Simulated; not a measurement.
# CSi, B3LYP: a self-consistent calculation at fixed positions

Program: an electronic-structure code (development build), plane waves with its own PAW datasets. The system is an isolated atom, molecule or cluster in a periodic box.

## Input

Lengths are in Å, energies in eV and positions fractional. Keys for the starting density, mixing and convergence are left out.

```yaml
crystal:
  lattice:
    - [9.022938, 0.0, 0.0]
    - [0.0, 9.022938, 0.0]
    - [0.0, 0.0, 9.022938]
  atoms:
    - { symbol: C, position: [0.5, 0.5, 0.409824338], spin: 1.0 }
    - { symbol: Si, position: [0.5, 0.5, 0.590175662], spin: 1.0 }
kpoints:
  mp_grid: { grid: [1, 1, 1], shift: [0, 0, 0] }
magnetization:
  spin_polarized: true
scf:
  occupations: { method: fermi_dirac }
hamiltonian:
  pseudopotentials: { kind: paw }
  xc: b3lyp
basis:
  ecutwfc: 420
```

## Result

- Free energy: -884.8583 eV per cell, -442.4292 eV per atom (its zero depends on the PAW datasets)
- Energy extrapolated to zero smearing: -884.8583 eV per cell
- Valence electrons: 8
- k-points at the start of the run: 1
- Spin: collinear
- Total spin moment of the cell: about 2.0 μB

Electrons near each atom are the smooth valence density's integral over a sphere (radii in Å: C 1.06, Si 1.40). The spheres may overlap, only waves up to 11 Å⁻¹ are summed, and the values aren't ionic charges. The spin moments are the program's own, from other spheres that don't overlap.

| Atom | Electrons | Spin moment, μB |
|---|---|---|
| C 1 | 3.49 | 0.71 |
| Si 2 | 3.51 | 0.07 |

Long-wave Fourier components of the smooth valence density, as its integral over the cell times exp(-iG·r), in electrons:

| h k l | d, Å | Re | Im |
|---|---|---|---|
| 0 0 1 | 9.023 | -6.06 | -0.37 |
| 0 1 0 | 9.023 | -7.19 | 0.00 |
| 1 0 0 | 9.023 | -7.19 | 0.00 |
| 0 1 1 | 6.380 | 5.46 | 0.43 |
| 0 1 -1 | 6.380 | 5.46 | -0.43 |
| 1 0 1 | 6.380 | 5.46 | 0.43 |
| 1 0 -1 | 6.380 | 5.46 | -0.43 |
| 1 1 0 | 6.380 | 6.35 | 0.00 |
| 1 -1 0 | 6.380 | 6.60 | 0.00 |
| 1 1 1 | 5.209 | -4.84 | -0.49 |
| 1 1 -1 | 5.209 | -4.84 | 0.49 |
| 1 -1 1 | 5.209 | -5.04 | -0.48 |
| 1 -1 -1 | 5.209 | -5.04 | 0.48 |
| 0 0 2 | 4.511 | 2.32 | 1.05 |

This state isn't known to be the ground state.
